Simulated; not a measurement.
# B2Sn5Rh6, PBE: a self-consistent calculation at fixed positions

Program: an electronic-structure code (development build), plane waves with its own PAW datasets. The cell is strained, with displaced atoms. It was generated, and needn't be a real material.

## Input

Lengths are in Å, energies in eV and positions fractional. Keys for the starting density, mixing and convergence are left out.

```yaml
crystal:
  lattice:
    - [3.385373, 5.852761, 0.014742]
    - [-3.26043, 5.780625, 0.068261]
    - [-0.045551, 0.040788, 5.770066]
  atoms:
    - { symbol: B, position: [0.998297, 0.008893, 0.477224] }
    - { symbol: Sn, position: [0.971371, 0.59529, 0.02276] }
    - { symbol: Sn, position: [0.612884, 0.409368, 0.010374] }
    - { symbol: Sn, position: [0.392821, 0.019367, 0.009188] }
    - { symbol: B, position: [0.999975, 0.986047, 0.995333] }
    - { symbol: Sn, position: [0.32695, 0.329534, 0.491713] }
    - { symbol: Sn, position: [0.637584, 0.676655, 0.521706] }
    - { symbol: Rh, position: [0.258968, 0.7476, 0.253552] }
    - { symbol: Rh, position: [0.747807, 0.995299, 0.749515] }
    - { symbol: Rh, position: [0.991148, 0.263966, 0.23967] }
    - { symbol: Rh, position: [0.276012, 0.737594, 0.73417] }
    - { symbol: Rh, position: [0.770464, 0.984711, 0.218474] }
    - { symbol: Rh, position: [0.99847, 0.239548, 0.745065] }
kpoints:
  mp_grid: { grid: [3, 3, 3], shift: [0.5, 0.0, 0.0] }
magnetization:
  spin_polarized: false
scf:
  occupations: { method: fermi_dirac }
  lower_state_search: "off"
hamiltonian:
  pseudopotentials: { kind: paw }
  xc: pbe
basis:
  ecutwfc: 420
```

## Result

- Free energy: -68854.6748 eV per cell, -5296.5134 eV per atom (its zero depends on the PAW datasets)
- Energy extrapolated to zero smearing: -68854.5973 eV per cell
- Valence electrons: 178
- k-points at the start of the run: 14
- Spin: not polarised

Electrons near each atom are the smooth valence density's integral over a sphere (radii in Å: B 1.15, Sn 1.40, Rh 1.40). The spheres may overlap, only waves up to 11 Å⁻¹ are summed, and the values aren't ionic charges.

| Atom | Electrons |
|---|---|
| B 1 | 2.90 |
| Sn 2 | 12.44 |
| Sn 3 | 12.40 |
| Sn 4 | 12.32 |
| B 5 | 3.10 |
| Sn 6 | 12.13 |
| Sn 7 | 12.21 |
| Rh 8 | 16.44 |
| Rh 9 | 16.35 |
| Rh 10 | 16.59 |
| Rh 11 | 16.35 |
| Rh 12 | 16.61 |
| Rh 13 | 16.43 |

Long-wave Fourier components of the smooth valence density, as its integral over the cell times exp(-iG·r), in electrons:

| h k l | d, Å | Re | Im |
|---|---|---|---|
| 1 0 0 | 5.824 | 13.4 | 2.06 |
| 1 1 0 | 5.815 | 14.8 | -5.81 |
| 0 0 1 | 5.769 | 13.2 | -2.14 |
| 0 1 0 | 5.716 | 13.9 | 1.08 |
| 1 1 1 | 4.125 | 2.42 | 1.70 |
| 1 0 -1 | 4.113 | 7.69 | 12.1 |
| 0 1 1 | 4.104 | 4.80 | -0.56 |
| 1 0 1 | 4.084 | 5.35 | 2.98 |
| 1 1 -1 | 4.066 | -1.93 | -0.35 |
| 0 1 -1 | 4.018 | 5.43 | -4.74 |
| 2 1 0 | 3.381 | -17.2 | -24.3 |
| 1 -1 0 | 3.322 | -10.6 | 30.9 |
| 1 2 0 | 3.317 | -15.0 | 32.6 |
| 2 1 1 | 2.922 | -24.6 | 13.9 |

This state isn't known to be the ground state.
